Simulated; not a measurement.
# YV2O8K3, r2SCAN: a self-consistent calculation at fixed positions

Program: an electronic-structure code (development build), plane waves with its own PAW datasets. The cell is strained, with displaced atoms. It was generated, and needn't be a real material.

## Input

Lengths are in Å, energies in eV and positions fractional. Keys for the starting density, mixing and convergence are left out.

```yaml
crystal:
  lattice:
    - [5.82463387, -0.0174663, -0.13211163]
    - [-2.92744321, 5.29022524, 0.05630802]
    - [-0.17116026, -0.01458268, 7.84234726]
  atoms:
    - { symbol: "Y", position: [0.97773885, 0.98578085, 0.49274926] }
    - { symbol: V, position: [0.66912197, 0.34265221, 0.74834817] }
    - { symbol: V, position: [0.33054161, 0.67718869, 0.2442767] }
    - { symbol: O, position: [0.66781204, 0.3367349, 0.94560007] }
    - { symbol: O, position: [0.32283591, 0.65696863, 0.0535728] }
    - { symbol: O, position: [0.36528564, 0.20446578, 0.66559727] }
    - { symbol: O, position: [0.8265376, 0.18487037, 0.68742304] }
    - { symbol: O, position: [0.84399047, 0.64420603, 0.6793073] }
    - { symbol: O, position: [0.18810523, 0.35575459, 0.31561752] }
    - { symbol: O, position: [0.17408716, 0.8246591, 0.32976399] }
    - { symbol: O, position: [0.6576036, 0.82676297, 0.33981464] }
    - { symbol: K, position: [0.66498566, 0.34310726, 0.29507984] }
    - { symbol: K, position: [0.31639155, 0.66728471, 0.69940494] }
    - { symbol: K, position: [0.98899254, 0.99455841, 0.97995665] }
kpoints:
  mp_grid: { grid: [4, 4, 3], shift: [0.0, 0.0, 0.5] }
magnetization:
  spin_polarized: false
scf:
  occupations: { method: fermi_dirac, width: 0.0142 }
  lower_state_search: "off"
hamiltonian:
  pseudopotentials: { kind: paw }
  xc: r2scan
basis:
  ecutwfc: 500
```

## Result

- Free energy: -18886.4641 eV per cell, -1349.0332 eV per atom (its zero depends on the PAW datasets)
- Energy extrapolated to zero smearing: -18886.4641 eV per cell
- Valence electrons: 112
- k-points at the start of the run: 26
- Spin: not polarised

Electrons near each atom are the smooth valence density's integral over a sphere (radii in Å: Y 1.40, V 1.40, O 0.95, K 1.40). The spheres may overlap, only waves up to 11 Å⁻¹ are summed, and the values aren't ionic charges.

| Atom | Electrons |
|---|---|
| Y 1 | 9.03 |
| V 2 | 15.92 |
| V 3 | 15.27 |
| O 4 | 5.87 |
| O 5 | 5.94 |
| O 6 | 5.81 |
| O 7 | 5.77 |
| O 8 | 5.80 |
| O 9 | 5.68 |
| O 10 | 5.76 |
| O 11 | 5.80 |
| K 12 | 7.83 |
| K 13 | 7.83 |
| K 14 | 7.79 |

Long-wave Fourier components of the smooth valence density, as its integral over the cell times exp(-iG·r), in electrons:

| h k l | d, Å | Re | Im |
|---|---|---|---|
| 0 0 1 | 7.836 | -11.0 | 0.89 |
| 0 1 0 | 5.281 | -6.93 | 1.07 |
| 1 -1 0 | 5.111 | -5.31 | -1.31 |
| 1 0 0 | 5.085 | -3.41 | 1.06 |
| 0 1 -1 | 4.388 | -24.9 | 0.18 |
| 0 1 1 | 4.372 | 13.7 | -1.98 |
| 1 -1 -1 | 4.356 | -24.5 | 1.21 |
| 1 0 -1 | 4.347 | 14.9 | -2.02 |
| 1 -1 1 | 4.210 | 12.8 | 0.30 |
| 1 0 1 | 4.188 | -23.9 | 0.82 |
| 0 0 2 | 3.918 | -26.6 | 1.61 |
| 1 -1 -2 | 3.167 | 16.4 | -1.84 |
| 1 0 -2 | 3.167 | 21.3 | -0.89 |
| 0 1 -2 | 3.153 | 17.7 | -2.14 |

This state isn't known to be the ground state.
